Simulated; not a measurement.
# Se4Y4, r2SCAN: a self-consistent calculation at fixed positions

Program: an electronic-structure code (development build), plane waves with its own PAW datasets. The cell is strained, with displaced atoms. It was generated, and needn't be a real material.

## Input

Lengths are in Å, energies in eV and positions fractional. Keys for the starting density, mixing and convergence are left out.

```yaml
crystal:
  lattice:
    - [-2.910273, 2.87567, 5.674029]
    - [2.954402, -2.942105, 5.729311]
    - [2.780808, 2.757358, -0.005577]
  atoms:
    - { symbol: Se, position: [0.257193, 0.251865, 0.008032] }
    - { symbol: Se, position: [0.252733, 0.745758, 0.487174] }
    - { symbol: Se, position: [0.741295, 0.255421, 0.511667] }
    - { symbol: Se, position: [0.750528, 0.756934, 0.999415] }
    - { symbol: "Y", position: [0.00158, 0.004982, 0.988148] }
    - { symbol: "Y", position: [0.004325, 0.505574, 0.478035] }
    - { symbol: "Y", position: [0.500368, 0.000679, 0.512475] }
    - { symbol: "Y", position: [0.499224, 0.495723, 0.005423] }
kpoints:
  mp_grid: { grid: [3, 3, 5], shift: [0.0, 0.5, 0.5] }
magnetization:
  spin_polarized: false
scf:
  occupations: { method: fermi_dirac }
  lower_state_search: "off"
hamiltonian:
  pseudopotentials: { kind: paw }
  xc: r2scan
basis:
  ecutwfc: 500
```

## Result

- Free energy: -37367.3765 eV per cell, -4670.9221 eV per atom (its zero depends on the PAW datasets)
- Energy extrapolated to zero smearing: -37367.3184 eV per cell
- Valence electrons: 108
- k-points at the start of the run: 23
- Spin: not polarised

Electrons near each atom are the smooth valence density's integral over a sphere (radii in Å: Se 1.40, Y 1.40). The spheres may overlap, only waves up to 11 Å⁻¹ are summed, and the values aren't ionic charges.

| Atom | Electrons |
|---|---|
| Se 1 | 15.31 |
| Se 2 | 15.30 |
| Se 3 | 15.30 |
| Se 4 | 15.29 |
| Y 5 | 8.90 |
| Y 6 | 8.91 |
| Y 7 | 8.92 |
| Y 8 | 8.94 |

Long-wave Fourier components of the smooth valence density, as its integral over the cell times exp(-iG·r), in electrons:

| h k l | d, Å | Re | Im |
|---|---|---|---|
| 0 1 0 | 6.733 | -0.42 | -0.26 |
| 1 0 0 | 6.647 | -1.68 | -0.37 |
| 1 1 0 | 5.701 | 0.04 | 2.43 |
| 1 -1 0 | 4.130 | 0.04 | -0.57 |
| 0 0 1 | 3.916 | 0.12 | -0.82 |
| 1 2 0 | 3.471 | -0.91 | -1.35 |
| 2 1 0 | 3.435 | -0.36 | -0.13 |
| 0 1 1 | 3.393 | 2.24 | 1.45 |
| 1 0 -1 | 3.386 | 2.85 | 0.75 |
| 0 1 -1 | 3.378 | -0.20 | -2.48 |
| 0 2 0 | 3.366 | -23.2 | 0.96 |
| 1 0 1 | 3.362 | -2.09 | -0.55 |
| 2 0 0 | 3.323 | -23.1 | -0.15 |
| 1 1 -1 | 3.232 | -23.2 | -0.62 |

This state isn't known to be the ground state.
